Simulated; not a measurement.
# Sb4Br4Ag4S4, r2SCAN: a self-consistent calculation at fixed positions

Program: an electronic-structure code (development build), plane waves with its own PAW datasets. The cell is a known structure type with other elements put in, at an estimated volume. It was generated, and needn't be a real material.

## Input

Lengths are in Å, energies in eV and positions fractional. Keys for the starting density, mixing and convergence are left out.

```yaml
crystal:
  lattice:
    - [9.582656, 0.0, 0.0]
    - [0.0, 4.629432, 0.0]
    - [0.0, 0.0, 9.36216]
  atoms:
    - { symbol: Sb, position: [0.25, 0.5, 0.76843] }
    - { symbol: Sb, position: [0.75, 0.5, 0.23157] }
    - { symbol: Br, position: [0.25, 0.0, 0.984] }
    - { symbol: Br, position: [0.75, 0.0, 0.016] }
    - { symbol: Br, position: [0.25, 0.0, 0.4843] }
    - { symbol: Br, position: [0.75, 0.0, 0.5157] }
    - { symbol: Ag, position: [0.0768, 0.0, 0.2061] }
    - { symbol: Ag, position: [0.4232, 0.0, 0.2061] }
    - { symbol: Ag, position: [0.5768, 0.0, 0.7939] }
    - { symbol: Ag, position: [0.9232, 0.0, 0.7939] }
    - { symbol: S, position: [0.0058, 0.5, 0.7497] }
    - { symbol: S, position: [0.4942, 0.5, 0.7497] }
    - { symbol: S, position: [0.5058, 0.5, 0.2503] }
    - { symbol: S, position: [0.9942, 0.5, 0.2503] }
    - { symbol: Sb, position: [0.0, 0.5, 0.5] }
    - { symbol: Sb, position: [0.5, 0.5, 0.5] }
kpoints:
  mp_grid: { grid: [2, 4, 2], shift: [0.0, 0.5, 0.5] }
magnetization:
  spin_polarized: false
scf:
  occupations: { method: gaussian, width: 0.1212 }
  lower_state_search: "off"
hamiltonian:
  pseudopotentials: { kind: paw }
  xc: r2scan
basis:
  ecutwfc: 500
```

## Result

- Free energy: -71202.8848 eV per cell, -4450.1803 eV per atom (its zero depends on the PAW datasets)
- Energy extrapolated to zero smearing: -71202.8581 eV per cell
- Valence electrons: 188
- k-points at the start of the run: 4
- Spin: not polarised

Electrons near each atom are the smooth valence density's integral over a sphere (radii in Å: Sb 1.40, Br 1.40, Ag 1.40, S 1.32). The spheres may overlap, only waves up to 11 Å⁻¹ are summed, and the values aren't ionic charges.

| Atom | Electrons |
|---|---|
| Sb 1 | 13.10 |
| Sb 2 | 13.10 |
| Br 3 | 6.09 |
| Br 4 | 6.09 |
| Br 5 | 5.98 |
| Br 6 | 5.98 |
| Ag 7 | 18.01 |
| Ag 8 | 18.01 |
| Ag 9 | 18.01 |
| Ag 10 | 18.01 |
| S 11 | 5.64 |
| S 12 | 5.64 |
| S 13 | 5.64 |
| S 14 | 5.64 |
| Sb 15 | 13.13 |
| Sb 16 | 13.13 |

Long-wave Fourier components of the smooth valence density, as its integral over the cell times exp(-iG·r), in electrons:

| h k l | d, Å | Re | Im |
|---|---|---|---|
| 0 0 1 | 9.362 | -5.07 | 0.00 |
| 1 0 1 | 6.697 | -4.17 | 0.00 |
| 1 0 -1 | 6.697 | 4.17 | 0.00 |
| 2 0 0 | 4.791 | 33.9 | 0.00 |
| 0 0 2 | 4.681 | -51.2 | 0.00 |
| 0 1 0 | 4.629 | 18.8 | 0.00 |
| 2 0 1 | 4.265 | -15.2 | 0.00 |
| 2 0 -1 | 4.265 | -15.2 | 0.00 |
| 1 0 2 | 4.206 | -6.23 | 0.00 |
| 1 0 -2 | 4.206 | 6.23 | 0.00 |
| 0 1 1 | 4.150 | 35.8 | 0.00 |
| 0 1 -1 | 4.150 | 35.8 | 0.00 |
| 1 1 1 | 3.808 | -47.1 | 0.00 |
| 1 1 -1 | 3.808 | 47.1 | 0.00 |

This state isn't known to be the ground state.
